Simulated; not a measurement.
# Ca3Ge2, PBE: a self-consistent calculation at fixed positions

Program: an electronic-structure code (development build), plane waves with its own PAW datasets. The cell is a known structure type with other elements put in, then strained and with its atoms displaced. It was generated, and needn't be a real material.

## Input

Lengths are in Å, energies in eV and positions fractional. Keys for the starting density, mixing and convergence are left out.

```yaml
crystal:
  lattice:
    - [4.693267, -0.017875, -0.048674]
    - [-2.362114, 4.002531, 0.045893]
    - [-0.079173, 0.040488, 7.429522]
  atoms:
    - { symbol: Ca, position: [0.984713, 0.964391, 0.999175] }
    - { symbol: Ca, position: [0.348006, 0.681502, 0.611944] }
    - { symbol: Ca, position: [0.65968, 0.413137, 0.349667] }
    - { symbol: Ge, position: [0.330693, 0.658401, 0.235941] }
    - { symbol: Ge, position: [0.713024, 0.304343, 0.749172] }
kpoints:
  mp_grid: { grid: [5, 5, 3], shift: [0.0, 0.5, 0.0] }
magnetization:
  spin_polarized: false
scf:
  occupations: { method: fermi_dirac }
  lower_state_search: "off"
hamiltonian:
  pseudopotentials: { kind: paw }
  xc: pbe
basis:
  ecutwfc: 420
```

## Result

- Free energy: -14041.0843 eV per cell, -2808.2169 eV per atom (its zero depends on the PAW datasets)
- Energy extrapolated to zero smearing: -14040.9725 eV per cell
- Valence electrons: 58
- k-points at the start of the run: 38
- Spin: not polarised

Electrons near each atom are the smooth valence density's integral over a sphere (radii in Å: Ca 1.40, Ge 1.40). The spheres may overlap, only waves up to 11 Å⁻¹ are summed, and the values aren't ionic charges.

| Atom | Electrons |
|---|---|
| Ca 1 | 8.39 |
| Ca 2 | 8.62 |
| Ca 3 | 8.65 |
| Ge 4 | 13.02 |
| Ge 5 | 12.89 |

Long-wave Fourier components of the smooth valence density, as its integral over the cell times exp(-iG·r), in electrons:

| h k l | d, Å | Re | Im |
|---|---|---|---|
| 0 0 1 | 7.428 | -2.00 | -1.37 |
| 1 -1 0 | 4.059 | -11.3 | 2.11 |
| 1 0 0 | 4.033 | -8.90 | 1.95 |
| 0 1 0 | 3.993 | -11.9 | 3.04 |
| 0 0 2 | 3.714 | -16.1 | -2.18 |
| 1 -1 -1 | 3.598 | 1.87 | 5.75 |
| 1 0 -1 | 3.563 | 22.6 | -2.61 |
| 0 1 1 | 3.533 | 23.3 | 4.78 |
| 1 -1 1 | 3.527 | 14.6 | -6.54 |
| 1 0 1 | 3.525 | -1.27 | 3.68 |
| 0 1 -1 | 3.502 | -1.63 | -5.15 |
| 1 -1 -2 | 2.773 | 5.87 | -4.82 |
| 1 0 -2 | 2.749 | 21.6 | -3.75 |
| 0 1 2 | 2.734 | 22.4 | 2.64 |

This state isn't known to be the ground state.
